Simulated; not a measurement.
# Pb4Au4, PBE: a self-consistent calculation at fixed positions

Program: an electronic-structure code (development build), plane waves with its own PAW datasets. The cell is a known structure type with other elements put in, then strained and with its atoms displaced. It was generated, and needn't be a real material.

## Input

Lengths are in Å, energies in eV and positions fractional. Keys for the starting density, mixing and convergence are left out.

```yaml
crystal:
  lattice:
    - [7.845505, 0.030251, 0.019324]
    - [0.015734, 3.721033, 0.179514]
    - [-0.405679, 0.338983, 7.60698]
  atoms:
    - { symbol: Pb, position: [0.311136, 0.262026, 0.917133] }
    - { symbol: Pb, position: [0.676348, 0.745647, 0.077753] }
    - { symbol: Au, position: [0.477791, 0.236635, 0.307969] }
    - { symbol: Au, position: [0.519823, 0.739437, 0.689136] }
    - { symbol: Au, position: [0.003285, 0.24164, 0.194287] }
    - { symbol: Au, position: [0.996557, 0.765179, 0.810237] }
    - { symbol: Pb, position: [0.807872, 0.256145, 0.550069] }
    - { symbol: Pb, position: [0.177793, 0.743175, 0.448529] }
kpoints:
  mp_grid: { grid: [3, 5, 3], shift: [0.5, 0.0, 0.5] }
magnetization:
  spin_polarized: false
scf:
  occupations: { method: fermi_dirac }
  lower_state_search: "off"
hamiltonian:
  pseudopotentials: { kind: paw }
  xc: pbe
basis:
  ecutwfc: 420
```

## Result

- Free energy: -100222.5895 eV per cell, -12527.8237 eV per atom (its zero depends on the PAW datasets)
- Energy extrapolated to zero smearing: -100222.5230 eV per cell
- Valence electrons: 132
- k-points at the start of the run: 23
- Spin: not polarised

Electrons near each atom are the smooth valence density's integral over a sphere (radii in Å: Pb 1.40, Au 1.40). The spheres may overlap, only waves up to 11 Å⁻¹ are summed, and the values aren't ionic charges.

| Atom | Electrons |
|---|---|
| Pb 1 | 11.91 |
| Pb 2 | 11.90 |
| Au 3 | 17.71 |
| Au 4 | 17.71 |
| Au 5 | 17.71 |
| Au 6 | 17.70 |
| Pb 7 | 11.92 |
| Pb 8 | 11.93 |

Long-wave Fourier components of the smooth valence density, as its integral over the cell times exp(-iG·r), in electrons:

| h k l | d, Å | Re | Im |
|---|---|---|---|
| 1 0 0 | 7.835 | -0.04 | -0.20 |
| 0 0 1 | 7.583 | -2.14 | -0.05 |
| 1 0 -1 | 5.595 | 8.07 | -0.35 |
| 1 0 1 | 5.314 | 5.63 | -0.65 |
| 2 0 0 | 3.917 | 30.6 | -1.69 |
| 0 0 2 | 3.791 | -16.9 | 0.66 |
| 0 1 0 | 3.709 | 0.61 | -0.01 |
| 2 0 -1 | 3.556 | 6.10 | 1.13 |
| 1 0 -2 | 3.484 | -23.3 | -1.00 |
| 0 1 1 | 3.461 | -34.7 | -1.24 |
| 2 0 1 | 3.409 | -3.36 | -1.00 |
| 1 1 0 | 3.369 | -2.02 | 0.15 |
| 1 0 2 | 3.346 | 24.8 | 2.50 |
| 1 -1 0 | 3.336 | 5.51 | 0.15 |

This state isn't known to be the ground state.
